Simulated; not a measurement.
# SiNb4Sc3B, PBE +U: a self-consistent calculation at fixed positions

Program: an electronic-structure code (development build), plane waves with its own PAW datasets. The cell is a stack of two films. It was generated, and needn't be a real material.

## Input

Lengths are in Å, energies in eV and positions fractional. Keys for the starting density, mixing and convergence are left out.

```yaml
crystal:
  lattice:
    - [4.126667, -0.004096, 0.021765]
    - [-0.004096, 4.470952, 0.015296]
    - [0.047678, 0.033505, 9.462355]
  atoms:
    - { symbol: Si, position: [0.71027, 0.438388, 0.109984] }
    - { symbol: Nb, position: [0.229065, 0.951048, 0.115151], spin: 1.0 }
    - { symbol: Nb, position: [0.73081, 0.950202, 0.333051], spin: -1.0 }
    - { symbol: Nb, position: [0.251347, 0.484751, 0.338264], spin: 1.0 }
    - { symbol: Nb, position: [0.293805, 0.456543, 0.836173], spin: -1.0 }
    - { symbol: Sc, position: [0.272662, 0.925632, 0.595719] }
    - { symbol: Sc, position: [0.755761, 0.43046, 0.605503] }
    - { symbol: Sc, position: [0.772661, 0.963362, 0.834925] }
    - { symbol: B, position: [0.777103, 0.969666, 0.610845] }
kpoints:
  mp_grid: { grid: [4, 4, 2], shift: [0.5, 0.5, 0.5] }
magnetization:
  spin_polarized: true
scf:
  occupations: { method: fermi_dirac }
hamiltonian:
  pseudopotentials: { kind: paw }
  xc: pbe
  hubbard:
    sites: [{ species: Nb, l: d, u_eff: 2.27 }]
    projectors: all-electron-ortho-atomic
basis:
  ecutwfc: 420
```

## Result

- Free energy: -25394.6522 eV per cell, -2821.6280 eV per atom (its zero depends on the PAW datasets)
- Energy extrapolated to zero smearing: -25394.5300 eV per cell
- Valence electrons: 92
- k-points at the start of the run: 16
- Spin: collinear
- Total spin moment of the cell: about 0.0 μB

Electrons near each atom are the smooth valence density's integral over a sphere (radii in Å: Si 1.40, Nb 1.40, Sc 1.40, B 1.15). The spheres may overlap, only waves up to 11 Å⁻¹ are summed, and the values aren't ionic charges. The spin moments are the program's own, from other spheres that don't overlap.

| Atom | Electrons | Spin moment, μB |
|---|---|---|
| Si 1 | 3.11 | -0.02 |
| Nb 2 | 11.14 | 1.47 |
| Nb 3 | 11.23 | -0.77 |
| Nb 4 | 11.18 | 1.28 |
| Nb 5 | 11.20 | -1.86 |
| Sc 6 | 10.06 | 0.00 |
| Sc 7 | 9.93 | -0.01 |
| Sc 8 | 9.77 | -0.01 |
| B 9 | 3.24 | 0.00 |

Long-wave Fourier components of the smooth valence density, as its integral over the cell times exp(-iG·r), in electrons:

| h k l | d, Å | Re | Im |
|---|---|---|---|
| 0 0 1 | 9.462 | -7.94 | 2.19 |
| 0 0 2 | 4.731 | -10.9 | 2.62 |
| 0 1 0 | 4.471 | 7.62 | 4.02 |
| 1 0 0 | 4.127 | -2.34 | -5.52 |
| 0 1 1 | 4.053 | 6.28 | -4.46 |
| 0 1 -1 | 4.032 | -0.29 | 3.57 |
| 1 0 1 | 3.797 | -4.74 | -7.14 |
| 1 0 -1 | 3.768 | 6.32 | -5.62 |
| 0 1 2 | 3.261 | 2.52 | -8.19 |
| 0 1 -2 | 3.238 | 0.30 | 8.09 |
| 0 0 3 | 3.154 | 1.05 | 6.90 |
| 1 0 2 | 3.126 | -2.55 | -3.43 |
| 1 0 -2 | 3.094 | 3.99 | 0.49 |
| 1 -1 0 | 3.035 | 0.48 | 7.91 |

This state isn't known to be the ground state.
